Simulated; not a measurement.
# Cl6B2, a composed functional: a self-consistent calculation at fixed positions

Program: an electronic-structure code (development build), plane waves with its own PAW datasets. The cell is a slab in vacuum. It was generated, and needn't be a real material.

## Input

Lengths are in Å, energies in eV and positions fractional. Keys for the starting density, mixing and convergence are left out.

```yaml
crystal:
  lattice:
    - [5.981848, 0.0, 0.0]
    - [-3.064277, -5.167835, 0.0]
    - [0.0, 0.0, 20.58173392]
  atoms:
    - { symbol: Cl, position: [0.999421, 0.328976, 0.58701244] }
    - { symbol: Cl, position: [0.337786, 0.361214, 0.41298756] }
    - { symbol: Cl, position: [0.349509, 0.008731, 0.58403044] }
    - { symbol: Cl, position: [0.018346, 0.682811, 0.42582783] }
    - { symbol: Cl, position: [0.698651, 0.694598, 0.58062175] }
    - { symbol: Cl, position: [0.670617, 0.018883, 0.42627146] }
    - { symbol: B, position: [0.664679, 0.347957, 0.58040477] }
    - { symbol: B, position: [0.337701, 0.679907, 0.4217545] }
kpoints:
  mp_grid: { grid: [4, 4, 1], shift: [0.5, 0.5, 0.0] }
magnetization:
  spin_polarized: false
scf:
  occupations: { method: fermi_dirac }
  lower_state_search: "off"
hamiltonian:
  pseudopotentials: { kind: paw }
  xc: { exchange: { pbe: 0.67, b88: 0.33 }, correlation: pbe }
efield:
  axis: 3
  dipole_correction: true
basis:
  ecutwfc: 420
```

## Result

- Free energy: -6801.1009 eV per cell, -850.1376 eV per atom (its zero depends on the PAW datasets)
- Energy extrapolated to zero smearing: -6801.1009 eV per cell
- Valence electrons: 48
- k-points at the start of the run: 8
- Spin: not polarised

Electrons near each atom are the smooth valence density's integral over a sphere (radii in Å: Cl 1.28, B 1.15). The spheres may overlap, only waves up to 11 Å⁻¹ are summed, and the values aren't ionic charges.

| Atom | Electrons |
|---|---|
| Cl 1 | 6.12 |
| Cl 2 | 6.18 |
| Cl 3 | 6.16 |
| Cl 4 | 6.18 |
| Cl 5 | 6.13 |
| Cl 6 | 6.15 |
| B 7 | 2.42 |
| B 8 | 2.58 |

Long-wave Fourier components of the smooth valence density, as its integral over the cell times exp(-iG·r), in electrons:

| h k l | d, Å | Re | Im |
|---|---|---|---|
| 0 0 1 | 20.582 | -41.2 | 0.68 |
| 0 0 2 | 10.291 | 23.6 | -0.81 |
| 0 0 3 | 6.861 | -1.89 | 0.18 |
| 1 -1 0 | 5.209 | -2.63 | 0.55 |
| 0 1 0 | 5.168 | -1.34 | 0.35 |
| 0 0 4 | 5.145 | -16.4 | 0.96 |
| 1 0 0 | 5.145 | -1.56 | 0.32 |
| 1 -1 1 | 5.050 | 4.25 | -0.64 |
| 1 -1 -1 | 5.050 | 0.58 | -0.19 |
| 0 1 1 | 5.012 | 2.58 | 0.15 |
| 0 1 -1 | 5.012 | -0.54 | -1.32 |
| 1 0 1 | 4.992 | -1.11 | 0.14 |
| 1 0 -1 | 4.992 | 3.75 | -1.09 |
| 1 -1 2 | 4.648 | -4.90 | 0.16 |

This state isn't known to be the ground state.
